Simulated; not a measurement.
# Br6Ru2Cu12Sn4, a composed functional: a self-consistent calculation at fixed positions

Program: an electronic-structure code (development build), plane waves with its own PAW datasets. The cell is a stack of two films. It was generated, and needn't be a real material.

## Input

Lengths are in Å, energies in eV and positions fractional. Keys for the starting density, mixing and convergence are left out.

```yaml
crystal:
  lattice:
    - [6.129937, 0.004136, 0.027618]
    - [-0.004234, -6.240175, -0.018776]
    - [0.05818, 0.038631, 12.839438]
  atoms:
    - { symbol: Br, position: [0.921316, 0.733219, 0.088383] }
    - { symbol: Br, position: [0.07244, 0.23728, 0.230574] }
    - { symbol: Br, position: [0.928794, 0.731855, 0.377291] }
    - { symbol: Br, position: [0.614501, 0.237475, 0.37515] }
    - { symbol: Br, position: [0.45859, 0.745194, 0.232943] }
    - { symbol: Br, position: [0.615057, 0.23585, 0.084213] }
    - { symbol: Ru, position: [0.767434, 0.498166, 0.23441] }
    - { symbol: Ru, position: [0.767837, 0.987871, 0.232329] }
    - { symbol: Cu, position: [0.216604, 0.214488, 0.663647] }
    - { symbol: Cu, position: [0.224232, 0.766568, 0.902794] }
    - { symbol: Cu, position: [0.721694, 0.803822, 0.709236] }
    - { symbol: Cu, position: [0.712166, 0.351054, 0.95173] }
    - { symbol: Sn, position: [0.222931, 0.814194, 0.70293] }
    - { symbol: Sn, position: [0.225023, 0.356467, 0.944224] }
    - { symbol: Sn, position: [0.715159, 0.212848, 0.667939] }
    - { symbol: Sn, position: [0.723673, 0.765135, 0.904021] }
    - { symbol: Cu, position: [0.474518, 0.537234, 0.588253] }
    - { symbol: Cu, position: [0.465229, 0.077534, 0.827761] }
    - { symbol: Cu, position: [0.967361, 0.529269, 0.586334] }
    - { symbol: Cu, position: [0.96873, 0.081433, 0.824096] }
    - { symbol: Cu, position: [0.97732, 0.942038, 0.545401] }
    - { symbol: Cu, position: [0.96799, 0.492747, 0.788647] }
    - { symbol: Cu, position: [0.470391, 0.947294, 0.547671] }
    - { symbol: Cu, position: [0.477155, 0.488898, 0.783404] }
kpoints:
  mp_grid: { grid: [3, 3, 2], shift: [0.5, 0.5, 0.0] }
magnetization:
  spin_polarized: false
scf:
  occupations: { method: fermi_dirac }
  lower_state_search: "off"
hamiltonian:
  pseudopotentials: { kind: paw }
  xc:
    exchange: { pbe: { weight: 1.0, kappa: 1.217, mu: 0.137 } }
    correlation: lyp
basis:
  ecutwfc: 420
```

## Result

- Free energy: -130966.8572 eV per cell, -5456.9524 eV per atom (its zero depends on the PAW datasets)
- Energy extrapolated to zero smearing: -130966.6930 eV per cell
- Valence electrons: 358
- k-points at the start of the run: 10
- Spin: not polarised

Electrons near each atom are the smooth valence density's integral over a sphere (radii in Å: Br 1.40, Ru 1.40, Cu 1.40, Sn 1.40). The spheres may overlap, only waves up to 11 Å⁻¹ are summed, and the values aren't ionic charges.

| Atom | Electrons |
|---|---|
| Br 1 | 6.16 |
| Br 2 | 6.18 |
| Br 3 | 6.11 |
| Br 4 | 6.07 |
| Br 5 | 6.21 |
| Br 6 | 6.63 |
| Ru 7 | 15.11 |
| Ru 8 | 15.11 |
| Cu 9 | 18.44 |
| Cu 10 | 18.43 |
| Cu 11 | 18.60 |
| Cu 12 | 19.01 |
| Sn 13 | 12.45 |
| Sn 14 | 12.28 |
| Sn 15 | 12.41 |
| Sn 16 | 12.41 |
| Cu 17 | 18.34 |
| Cu 18 | 18.58 |
| Cu 19 | 18.32 |
| Cu 20 | 18.56 |
| Cu 21 | 18.36 |
| Cu 22 | 18.59 |
| Cu 23 | 18.31 |
| Cu 24 | 18.61 |

Long-wave Fourier components of the smooth valence density, as its integral over the cell times exp(-iG·r), in electrons:

| h k l | d, Å | Re | Im |
|---|---|---|---|
| 0 0 1 | 12.839 | -3.52 | 127 |
| 0 0 2 | 6.419 | -46.0 | -9.41 |
| 0 1 0 | 6.240 | -3.34 | 5.91 |
| 1 0 0 | 6.130 | 2.71 | 36.6 |
| 0 1 -1 | 5.626 | -15.7 | -13.5 |
| 0 1 1 | 5.599 | -16.5 | -20.2 |
| 1 0 1 | 5.551 | 29.2 | 2.09 |
| 1 0 -1 | 5.512 | -32.4 | 10.7 |
| 0 1 -2 | 4.488 | -3.33 | 2.96 |
| 0 1 2 | 4.461 | 4.63 | 8.53 |
| 1 0 2 | 4.453 | 1.28 | -19.6 |
| 1 0 -2 | 4.413 | -6.34 | -18.9 |
| 1 -1 0 | 4.376 | 0.96 | -13.1 |
| 1 1 0 | 4.370 | -0.33 | 0.00 |

This state isn't known to be the ground state.
